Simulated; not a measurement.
# Sc4F12, r2SCAN: a self-consistent calculation at fixed positions

Program: an electronic-structure code (development build), plane waves with its own PAW datasets. The cell is a slab in vacuum. It was generated, and needn't be a real material.

## Input

Lengths are in Å, energies in eV and positions fractional. Keys for the starting density, mixing and convergence are left out.

```yaml
crystal:
  lattice:
    - [5.805051, 0.0, 0.0]
    - [0.073384, -4.070818, 0.0]
    - [0.0, 0.0, 23.619301]
  atoms:
    - { symbol: Sc, position: [0.943455, 0.010284, 0.009854] }
    - { symbol: Sc, position: [0.435998, 0.969874, 0.133468] }
    - { symbol: Sc, position: [0.956052, 0.074153, 0.253687] }
    - { symbol: Sc, position: [0.436438, 0.100029, 0.373046] }
    - { symbol: F, position: [0.849188, 0.783446, 0.110965] }
    - { symbol: F, position: [0.308343, 0.749202, 0.225429] }
    - { symbol: F, position: [0.833254, 0.820676, 0.342208] }
    - { symbol: F, position: [0.341199, 0.820751, 0.462953] }
    - { symbol: F, position: [0.074928, 0.290026, 0.103875] }
    - { symbol: F, position: [0.541908, 0.288219, 0.219215] }
    - { symbol: F, position: [0.021509, 0.342696, 0.347319] }
    - { symbol: F, position: [0.544178, 0.317863, 0.458343] }
    - { symbol: F, position: [0.465504, 0.490126, 0.063665] }
    - { symbol: F, position: [0.954927, 0.497661, 0.18507] }
    - { symbol: F, position: [0.448026, 0.538832, 0.313804] }
    - { symbol: F, position: [0.956096, 0.533973, 0.429028] }
kpoints:
  mp_grid: { grid: [3, 5, 1], shift: [0.0, 0.0, 0.0] }
magnetization:
  spin_polarized: false
scf:
  occupations: { method: gaussian, width: 0.0933 }
  lower_state_search: "off"
hamiltonian:
  pseudopotentials: { kind: paw }
  xc: r2scan
basis:
  ecutwfc: 500
```

## Result

- Free energy: -18274.6753 eV per cell, -1142.1672 eV per atom (its zero depends on the PAW datasets)
- Energy extrapolated to zero smearing: -18274.6262 eV per cell
- Valence electrons: 128
- k-points at the start of the run: 8
- Spin: not polarised

Electrons near each atom are the smooth valence density's integral over a sphere (radii in Å: Sc 1.40, F 0.96). The spheres may overlap, only waves up to 11 Å⁻¹ are summed, and the values aren't ionic charges.

| Atom | Electrons |
|---|---|
| Sc 1 | 9.00 |
| Sc 2 | 8.78 |
| Sc 3 | 8.83 |
| Sc 4 | 8.84 |
| F 5 | 6.60 |
| F 6 | 6.62 |
| F 7 | 6.61 |
| F 8 | 6.45 |
| F 9 | 6.60 |
| F 10 | 6.61 |
| F 11 | 6.58 |
| F 12 | 6.48 |
| F 13 | 6.63 |
| F 14 | 6.63 |
| F 15 | 6.64 |
| F 16 | 6.38 |

Long-wave Fourier components of the smooth valence density, as its integral over the cell times exp(-iG·r), in electrons:

| h k l | d, Å | Re | Im |
|---|---|---|---|
| 0 0 1 | 23.619 | 2.11 | -83.3 |
| 0 0 2 | 11.810 | -4.62 | 0.50 |
| 0 0 3 | 7.873 | 0.53 | -25.2 |
| 0 0 4 | 5.905 | -6.22 | 2.74 |
| 1 0 0 | 5.804 | 1.70 | -2.10 |
| 1 0 1 | 5.636 | 9.77 | 3.11 |
| 1 0 -1 | 5.636 | 13.5 | 4.50 |
| 1 0 2 | 5.209 | -2.28 | -1.67 |
| 1 0 -2 | 5.209 | -0.37 | 2.73 |
| 0 0 5 | 4.724 | 0.25 | -7.59 |
| 1 0 3 | 4.672 | 9.40 | 10.1 |
| 1 0 -3 | 4.672 | 10.7 | 2.80 |
| 1 0 4 | 4.139 | 3.53 | -4.64 |
| 1 0 -4 | 4.139 | -3.08 | 2.12 |

This state isn't known to be the ground state.
